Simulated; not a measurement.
# SnPb2Se6, a composed functional: a self-consistent calculation at fixed positions

Program: an electronic-structure code (development build), plane waves with its own PAW datasets. The cell is a known structure type with other elements put in, then strained and with its atoms displaced. It was generated, and needn't be a real material.

## Input

Lengths are in Å, energies in eV and positions fractional. Keys for the starting density, mixing and convergence are left out.

```yaml
crystal:
  lattice:
    - [-0.013592, 5.200318, 5.163974]
    - [5.179521, -0.048084, 5.198466]
    - [5.027274, 5.082563, 0.104162]
  atoms:
    - { symbol: Sn, position: [0.994189, 0.998786, 0.007125] }
    - { symbol: Pb, position: [0.250644, 0.223835, 0.258317] }
    - { symbol: Pb, position: [0.763334, 0.748006, 0.754018] }
    - { symbol: Se, position: [0.756417, 0.24275, 0.244948] }
    - { symbol: Se, position: [0.248567, 0.764016, 0.233996] }
    - { symbol: Se, position: [0.2471, 0.763231, 0.733956] }
    - { symbol: Se, position: [0.752868, 0.23968, 0.764774] }
    - { symbol: Se, position: [0.265308, 0.262499, 0.72143] }
    - { symbol: Se, position: [0.749504, 0.773598, 0.236197] }
kpoints:
  mp_grid: { grid: [2, 2, 2], shift: [0, 0, 0] }
magnetization:
  spin_polarized: false
scf:
  occupations: { method: fermi_dirac }
hamiltonian:
  pseudopotentials: { kind: paw }
  xc:
    exchange: hjs_pbesol
    correlation: pbesol
    exx: { coeff: 0.153, omega: 0.219 }
basis:
  ecutwfc: 420
```

## Result

The hybrid ran on the mesh above. Its free energy and density were then corrected to a 3×3×3 mesh, by adding the change that a PBEsol run showed between the two meshes.

- Free energy: -62121.0656 eV per cell, -6902.3406 eV per atom (its zero depends on the PAW datasets)
- Valence electrons: 138
- k-points at the start of the run: 8
- Spin: not polarised

Electrons near each atom are the smooth valence density's integral over a sphere (radii in Å: Sn 1.40, Pb 1.40, Se 1.40). The spheres may overlap, only waves up to 11 Å⁻¹ are summed, and the values aren't ionic charges.

| Atom | Electrons |
|---|---|
| Sn 1 | 12.63 |
| Pb 2 | 11.65 |
| Pb 3 | 11.64 |
| Se 4 | 14.83 |
| Se 5 | 14.83 |
| Se 6 | 14.76 |
| Se 7 | 14.82 |
| Se 8 | 14.70 |
| Se 9 | 14.89 |

Long-wave Fourier components of the smooth valence density, as its integral over the cell times exp(-iG·r), in electrons:

| h k l | d, Å | Re | Im |
|---|---|---|---|
| 0 1 0 | 6.019 | 18.6 | 0.08 |
| 1 0 0 | 5.964 | 12.5 | 0.46 |
| 1 1 1 | 5.944 | 11.3 | -0.03 |
| 0 0 1 | 5.785 | 11.8 | -0.77 |
| 1 0 1 | 5.163 | 17.4 | 5.63 |
| 1 1 0 | 5.127 | 17.7 | 2.65 |
| 0 1 1 | 5.107 | 17.3 | -2.46 |
| 1 -1 0 | 3.691 | 2.55 | -0.81 |
| 1 2 1 | 3.669 | 2.57 | 4.09 |
| 2 1 1 | 3.664 | 2.44 | 2.46 |
| 0 1 -1 | 3.613 | 3.12 | 6.92 |
| 1 1 2 | 3.573 | 2.38 | -0.73 |
| 1 0 -1 | 3.570 | 2.76 | 6.59 |
| 2 0 1 | 3.141 | 5.55 | 0.52 |

This state isn't known to be the ground state.
